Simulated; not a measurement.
# Cs3GaF6, a composed functional: a self-consistent calculation at fixed positions

Program: an electronic-structure code (development build), plane waves with its own PAW datasets. The cell is a known structure type with other elements put in, at an estimated volume, with no exact symmetry. It was generated, and needn't be a real material.

## Input

Lengths are in Å, energies in eV and positions fractional. Keys for the starting density, mixing and convergence are left out.

```yaml
crystal:
  lattice:
    - [-0.00100603, 4.79513895, 4.79370522]
    - [4.79015099, 0.00418977, 4.78850842]
    - [4.79717209, 4.79696225, -0.00283033]
  atoms:
    - { symbol: Cs, position: [0.736117, 0.762775, 0.765072] }
    - { symbol: Cs, position: [0.214422, 0.290488, 0.228296] }
    - { symbol: Cs, position: [0.996612, 0.023491, 0.989963] }
    - { symbol: Ga, position: [0.496444, 0.520522, 0.488583] }
    - { symbol: F, position: [0.282175, 0.673259, 0.728196] }
    - { symbol: F, position: [0.677581, 0.253266, 0.707067] }
    - { symbol: F, position: [0.695396, 0.361262, 0.290984] }
    - { symbol: F, position: [0.336958, 0.692631, 0.25351] }
    - { symbol: F, position: [0.67292, 0.695476, 0.302558] }
    - { symbol: F, position: [0.2966, 0.296583, 0.697602] }
kpoints:
  mp_grid: { grid: [3, 3, 3], shift: [0.0, 0.5, 0.0] }
magnetization:
  spin_polarized: false
scf:
  occupations: { method: cold, width: 0.0506 }
  lower_state_search: "off"
hamiltonian:
  pseudopotentials: { kind: paw }
  xc: { exchange: r2scan, correlation: pbe }
basis:
  ecutwfc: 500
```

## Result

- Free energy: -25716.1730 eV per cell, -2571.6173 eV per atom (its zero depends on the PAW datasets)
- Energy extrapolated to zero smearing: -25716.1730 eV per cell
- Valence electrons: 82
- k-points at the start of the run: 14
- Spin: not polarised

Electrons near each atom are the smooth valence density's integral over a sphere (radii in Å: Cs 1.40, Ga 1.40, F 0.96). The spheres may overlap, only waves up to 11 Å⁻¹ are summed, and the values aren't ionic charges.

| Atom | Electrons |
|---|---|
| Cs 1 | 6.68 |
| Cs 2 | 6.68 |
| Cs 3 | 6.74 |
| Ga 4 | 14.03 |
| F 5 | 6.76 |
| F 6 | 6.76 |
| F 7 | 6.86 |
| F 8 | 6.77 |
| F 9 | 6.87 |
| F 10 | 6.75 |

Long-wave Fourier components of the smooth valence density, as its integral over the cell times exp(-iG·r), in electrons:

| h k l | d, Å | Re | Im |
|---|---|---|---|
| 0 0 1 | 5.540 | -12.3 | -0.40 |
| 1 0 0 | 5.537 | -19.1 | -0.45 |
| 1 1 1 | 5.535 | -23.3 | -1.48 |
| 0 1 0 | 5.529 | -20.0 | 0.89 |
| 0 1 1 | 4.794 | 21.8 | 6.23 |
| 1 0 1 | 4.794 | 21.0 | 0.10 |
| 1 1 0 | 4.793 | 20.0 | -1.79 |
| 1 0 -1 | 3.392 | 12.1 | -3.73 |
| 1 1 2 | 3.392 | 14.2 | -0.16 |
| 2 1 1 | 3.390 | 16.8 | -2.61 |
| 0 1 -1 | 3.389 | 10.3 | -5.29 |
| 1 -1 0 | 3.388 | 15.2 | 5.80 |
| 1 2 1 | 3.387 | 16.5 | 0.98 |
| 0 1 2 | 2.893 | -2.51 | -2.73 |

This state isn't known to be the ground state.
